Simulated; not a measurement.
# Ge6Mn5Sc, a composed functional: a self-consistent calculation at fixed positions

Program: an electronic-structure code (development build), plane waves with its own PAW datasets. The cell is a crystal's, with a point defect. It was generated, and needn't be a real material.

## Input

Lengths are in Å, energies in eV and positions fractional. Keys for the starting density, mixing and convergence are left out.

```yaml
crystal:
  lattice:
    - [5.189992, 0.001323, -0.00335]
    - [-2.59385, 4.497516, 0.000798]
    - [-0.005243, -0.001584, 8.123113]
  atoms:
    - { symbol: Ge, position: [0.91759, 0.997347, 0.149523] }
    - { symbol: Ge, position: [0.984144, 0.943856, 0.837548] }
    - { symbol: Mn, position: [0.488567, 0.045001, 0.251628] }
    - { symbol: Mn, position: [0.010166, 0.531136, 0.284098] }
    - { symbol: Mn, position: [0.942784, 0.477759, 0.731714] }
    - { symbol: Mn, position: [0.408566, 0.448598, 0.779458] }
    - { symbol: Mn, position: [0.499578, 0.96446, 0.777323] }
    - { symbol: Sc, position: [0.066545, 0.012278, 0.494214] }
    - { symbol: Ge, position: [0.40517, 0.735153, 0.989846] }
    - { symbol: Ge, position: [0.704044, 0.319734, 0.998399] }
    - { symbol: Ge, position: [0.341976, 0.623343, 0.504369] }
    - { symbol: Ge, position: [0.654441, 0.325257, 0.52311] }
kpoints:
  mp_grid: { grid: [4, 4, 3], shift: [0.0, 0.0, 0.0] }
magnetization:
  spin_polarized: false
scf:
  occupations: { method: gaussian, width: 0.0512 }
  lower_state_search: "off"
hamiltonian:
  pseudopotentials: { kind: paw }
  xc:
    exchange: { pbe: { weight: 1.0, kappa: 1.169, mu: 0.123 } }
    correlation: pbe
basis:
  ecutwfc: 420
```

## Result

- Free energy: -46923.6689 eV per cell, -3910.3057 eV per atom (its zero depends on the PAW datasets)
- Energy extrapolated to zero smearing: -46923.6552 eV per cell
- Valence electrons: 170
- k-points at the start of the run: 26
- Spin: not polarised

Electrons near each atom are the smooth valence density's integral over a sphere (radii in Å: Ge 1.40, Mn 1.40, Sc 1.40). The spheres may overlap, only waves up to 11 Å⁻¹ are summed, and the values aren't ionic charges.

| Atom | Electrons |
|---|---|
| Ge 1 | 12.90 |
| Ge 2 | 13.08 |
| Mn 3 | 14.61 |
| Mn 4 | 14.48 |
| Mn 5 | 15.05 |
| Mn 6 | 14.88 |
| Mn 7 | 15.25 |
| Sc 8 | 9.57 |
| Ge 9 | 13.58 |
| Ge 10 | 13.18 |
| Ge 11 | 13.10 |
| Ge 12 | 13.39 |

Long-wave Fourier components of the smooth valence density, as its integral over the cell times exp(-iG·r), in electrons:

| h k l | d, Å | Re | Im |
|---|---|---|---|
| 0 0 1 | 8.123 | 4.99 | 17.4 |
| 0 1 0 | 4.498 | -1.29 | -1.66 |
| 1 0 0 | 4.497 | -8.05 | 3.74 |
| 1 -1 0 | 4.495 | -29.5 | 0.61 |
| 0 0 2 | 4.062 | -14.3 | 8.82 |
| 1 0 -1 | 3.936 | -6.56 | 20.5 |
| 0 1 -1 | 3.936 | 15.9 | 18.0 |
| 0 1 1 | 3.934 | 14.3 | -7.67 |
| 1 -1 -1 | 3.934 | 3.55 | -3.70 |
| 1 0 1 | 3.932 | -0.15 | -0.55 |
| 1 -1 1 | 3.931 | 0.51 | 17.9 |
| 1 0 -2 | 3.016 | -22.4 | 5.02 |
| 0 1 -2 | 3.015 | -1.15 | 1.57 |
| 1 -1 -2 | 3.015 | 7.99 | 3.92 |

This state isn't known to be the ground state.
